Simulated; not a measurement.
# Au2Al4, PBEsol with spin-orbit coupling: a self-consistent calculation at fixed positions

Program: an electronic-structure code (development build), plane waves with its own PAW datasets. The cell is strained, with displaced atoms. It was generated, and needn't be a real material.

## Input

Lengths are in Å, energies in eV and positions fractional. Keys for the starting density, mixing and convergence are left out.

```yaml
crystal:
  lattice:
    - [-3.085249, 6.170219, 3.085413]
    - [3.085406, 0.000103, 3.085362]
    - [3.085439, 3.08517, 7.0e-05]
  atoms:
    - { symbol: Au, position: [0.013838, 0.09256, 0.936995] }
    - { symbol: Au, position: [0.51082, 0.533149, 0.037576] }
    - { symbol: Al, position: [0.108499, 0.344992, 0.275257] }
    - { symbol: Al, position: [0.618104, 0.922751, 0.18004] }
    - { symbol: Al, position: [0.353948, 0.126521, 0.705167] }
    - { symbol: Al, position: [0.877935, 0.615671, 0.747872] }
kpoints:
  mp_grid: { grid: [3, 5, 5], shift: [0.5, 0.0, 0.0] }
magnetization:
  noncollinear: true
  spin_orbit: true
scf:
  occupations: { method: fermi_dirac, width: 0.0105 }
hamiltonian:
  pseudopotentials: { kind: paw_fr }
  xc: pbesol
basis:
  ecutwfc: 420
```

## Result

- Free energy: -28187.1793 eV per cell, -4697.8632 eV per atom (its zero depends on the PAW datasets)
- Energy extrapolated to zero smearing: -28187.1788 eV per cell
- Valence electrons: 50
- k-points at the start of the run: 38
- Spin: spinor wavefunctions, with every site's spin moment under 0.01 μB

Electrons near each atom are the smooth valence density's integral over a sphere (radii in Å: Au 1.40, Al 1.40). The spheres may overlap, only waves up to 11 Å⁻¹ are summed, and the values aren't ionic charges.

| Atom | Electrons |
|---|---|
| Au 1 | 18.24 |
| Au 2 | 18.15 |
| Al 3 | 2.20 |
| Al 4 | 2.18 |
| Al 5 | 2.17 |
| Al 6 | 2.15 |

Long-wave Fourier components of the smooth valence density, as its integral over the cell times exp(-iG·r), in electrons:

| h k l | d, Å | Re | Im |
|---|---|---|---|
| 1 0 0 | 7.125 | 0.30 | -0.45 |
| 0 1 1 | 3.721 | 1.02 | 3.60 |
| 0 1 0 | 3.721 | -1.73 | -5.14 |
| 1 0 1 | 3.721 | -0.23 | 8.97 |
| 1 1 1 | 3.563 | 24.5 | -10.2 |
| 0 0 1 | 3.563 | 25.2 | 2.07 |
| 2 0 0 | 3.562 | 26.4 | -4.18 |
| 1 -1 0 | 3.562 | 24.7 | 8.20 |
| 1 -1 -1 | 3.085 | 20.9 | 5.75 |
| 1 1 0 | 3.085 | 18.8 | -10.9 |
| 2 0 1 | 3.085 | 20.9 | -2.30 |
| 1 0 -1 | 2.831 | -1.24 | -6.86 |
| 2 1 1 | 2.831 | 1.05 | 2.02 |
| 2 -1 0 | 2.831 | -0.83 | 3.44 |

This state isn't known to be the ground state.
